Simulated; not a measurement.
# Ni2Pr2, PBE +U: a self-consistent calculation at fixed positions

Program: an electronic-structure code (development build), plane waves with its own PAW datasets. The cell matches entry 1534001 of the Crystallography Open Database, at 0.983 times its volume per atom.

## Input

Lengths are in Å, energies in eV and positions fractional. Keys for the starting density, mixing and convergence are left out.

```yaml
crystal:
  lattice:
    - [1.90430822, 5.24111039, 0.0]
    - [1.90430822, -5.24111039, 0.0]
    - [0.0, 0.0, -4.3438132]
  atoms:
    - { symbol: Ni, position: [0.0724, 0.9276, 0.25], spin: 2.0 }
    - { symbol: Ni, position: [0.9276, 0.0724, 0.75], spin: 2.0 }
    - { symbol: Pr, position: [0.36178, 0.63822, 0.25], spin: 2.0 }
    - { symbol: Pr, position: [0.63822, 0.36178, 0.75], spin: 2.0 }
kpoints:
  mp_grid: { grid: [5, 5, 4], shift: [0.0, 0.0, 0.0] }
magnetization:
  spin_polarized: true
scf:
  occupations: { method: methfessel_paxton, width: 0.0646 }
hamiltonian:
  pseudopotentials: { kind: paw }
  xc: pbe
  hubbard:
    projectors: all-electron-ortho-atomic
    sites:
      - { species: Ni, l: d, u_eff: 2.57 }
      - { species: Pr, l: f, u_eff: 5.1 }
basis:
  ecutwfc: 420
```

## Result

- Free energy: -25545.9428 eV per cell, -6386.4857 eV per atom (its zero depends on the PAW datasets)
- Energy extrapolated to zero smearing: -25545.9429 eV per cell
- Valence electrons: 62
- k-points at the start of the run: 51 (the crystal's symmetry wasn't imposed)
- Spin: collinear
- Total spin moment of the cell: about 4.3 μB

Electrons near each atom are the smooth valence density's integral over a sphere (radii in Å: Ni 1.38, Pr 1.40). The spheres may overlap, only waves up to 11 Å⁻¹ are summed, and the values aren't ionic charges. The spin moments are the program's own, from other spheres that don't overlap.

| Atom | Electrons | Spin moment, μB |
|---|---|---|
| Ni 1 | 17.68 | -0.06 |
| Ni 2 | 17.68 | -0.06 |
| Pr 3 | 10.42 | 2.02 |
| Pr 4 | 10.42 | 2.02 |

Long-wave Fourier components of the smooth valence density, as its integral over the cell times exp(-iG·r), in electrons:

| h k l | d, Å | Re | Im |
|---|---|---|---|
| 1 -1 0 | 5.241 | 17.0 | 0.00 |
| 1 0 0 | 3.580 | 17.5 | 0.00 |
| 0 1 0 | 3.580 | 17.5 | 0.00 |
| 1 -1 1 | 3.345 | -10.1 | 0.00 |
| 1 -1 -1 | 3.345 | 10.1 | 0.00 |
| 1 0 1 | 2.763 | -19.0 | 0.00 |
| 1 0 -1 | 2.763 | 19.0 | 0.00 |
| 0 1 1 | 2.763 | 19.0 | 0.00 |
| 0 1 -1 | 2.763 | -19.0 | 0.00 |
| 2 -2 0 | 2.621 | -14.9 | 0.00 |
| 2 -1 0 | 2.575 | 12.7 | 0.02 |
| 1 -2 0 | 2.575 | 12.7 | -0.02 |
| 2 -2 1 | 2.244 | -24.3 | 0.00 |
| 2 -2 -1 | 2.244 | 24.3 | 0.00 |

This state isn't known to be the ground state. An open f shell has many self-consistent states, and a run often ends in a higher one.
